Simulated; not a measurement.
# Lu4In4Rh4, PBE: a self-consistent calculation at fixed positions

Program: an electronic-structure code (development build), plane waves with its own PAW datasets. The cell is strained, with displaced atoms. It was generated, and needn't be a real material.

## Input

Lengths are in Å, energies in eV and positions fractional. Keys for the starting density, mixing and convergence are left out.

```yaml
crystal:
  lattice:
    - [6.941696, 0.011611, 0.006798]
    - [0.006949, 4.173633, -0.016912]
    - [0.008353, -0.034724, 8.555694]
  atoms:
    - { symbol: Lu, position: [0.024914, 0.26803, 0.83485] }
    - { symbol: Lu, position: [0.489309, 0.735444, 0.308633] }
    - { symbol: Lu, position: [0.534652, 0.234971, 0.702498] }
    - { symbol: Lu, position: [0.947104, 0.779744, 0.188779] }
    - { symbol: In, position: [0.158706, 0.217775, 0.409376] }
    - { symbol: In, position: [0.329039, 0.762393, 0.946028] }
    - { symbol: In, position: [0.589229, 0.263018, 0.0671] }
    - { symbol: In, position: [0.823488, 0.799109, 0.582187] }
    - { symbol: Rh, position: [0.777209, 0.320693, 0.389615] }
    - { symbol: Rh, position: [0.726243, 0.803241, 0.876676] }
    - { symbol: Rh, position: [0.212836, 0.234069, 0.14515] }
    - { symbol: Rh, position: [0.229048, 0.782394, 0.613389] }
kpoints:
  mp_grid: { grid: [3, 4, 2], shift: [0.5, 0.0, 0.0] }
magnetization:
  spin_polarized: false
scf:
  occupations: { method: fermi_dirac }
  lower_state_search: "off"
hamiltonian:
  pseudopotentials: { kind: paw }
  xc: pbe
basis:
  ecutwfc: 420
```

## Result

- Free energy: -106938.6838 eV per cell, -8911.5570 eV per atom (its zero depends on the PAW datasets)
- Energy extrapolated to zero smearing: -106938.5789 eV per cell
- Valence electrons: 220
- k-points at the start of the run: 14
- Spin: not polarised

Electrons near each atom are the smooth valence density's integral over a sphere (radii in Å: Lu 1.40, In 1.40, Rh 1.40). The spheres may overlap, only waves up to 11 Å⁻¹ are summed, and the values aren't ionic charges.

| Atom | Electrons |
|---|---|
| Lu 1 | 22.83 |
| Lu 2 | 22.88 |
| Lu 3 | 22.90 |
| Lu 4 | 22.94 |
| In 5 | 11.89 |
| In 6 | 11.66 |
| In 7 | 11.70 |
| In 8 | 11.73 |
| Rh 9 | 16.36 |
| Rh 10 | 16.40 |
| Rh 11 | 16.60 |
| Rh 12 | 16.22 |

Long-wave Fourier components of the smooth valence density, as its integral over the cell times exp(-iG·r), in electrons:

| h k l | d, Å | Re | Im |
|---|---|---|---|
| 0 0 1 | 8.556 | 3.91 | -3.71 |
| 1 0 0 | 6.942 | 1.17 | 4.11 |
| 1 0 1 | 5.396 | 4.49 | -6.79 |
| 1 0 -1 | 5.385 | 10.9 | 1.09 |
| 0 0 2 | 4.278 | -31.9 | 5.49 |
| 0 1 0 | 4.173 | 9.05 | -0.12 |
| 0 1 -1 | 3.763 | -18.4 | -9.61 |
| 0 1 1 | 3.739 | 23.3 | 2.78 |
| 1 0 2 | 3.645 | -13.2 | -2.38 |
| 1 0 -2 | 3.639 | 19.3 | -5.08 |
| 1 1 0 | 3.582 | -3.72 | -6.94 |
| 1 -1 0 | 3.571 | 9.17 | 0.93 |
| 2 0 0 | 3.471 | 12.6 | -9.24 |
| 1 1 -1 | 3.311 | -2.68 | 5.25 |

This state isn't known to be the ground state.
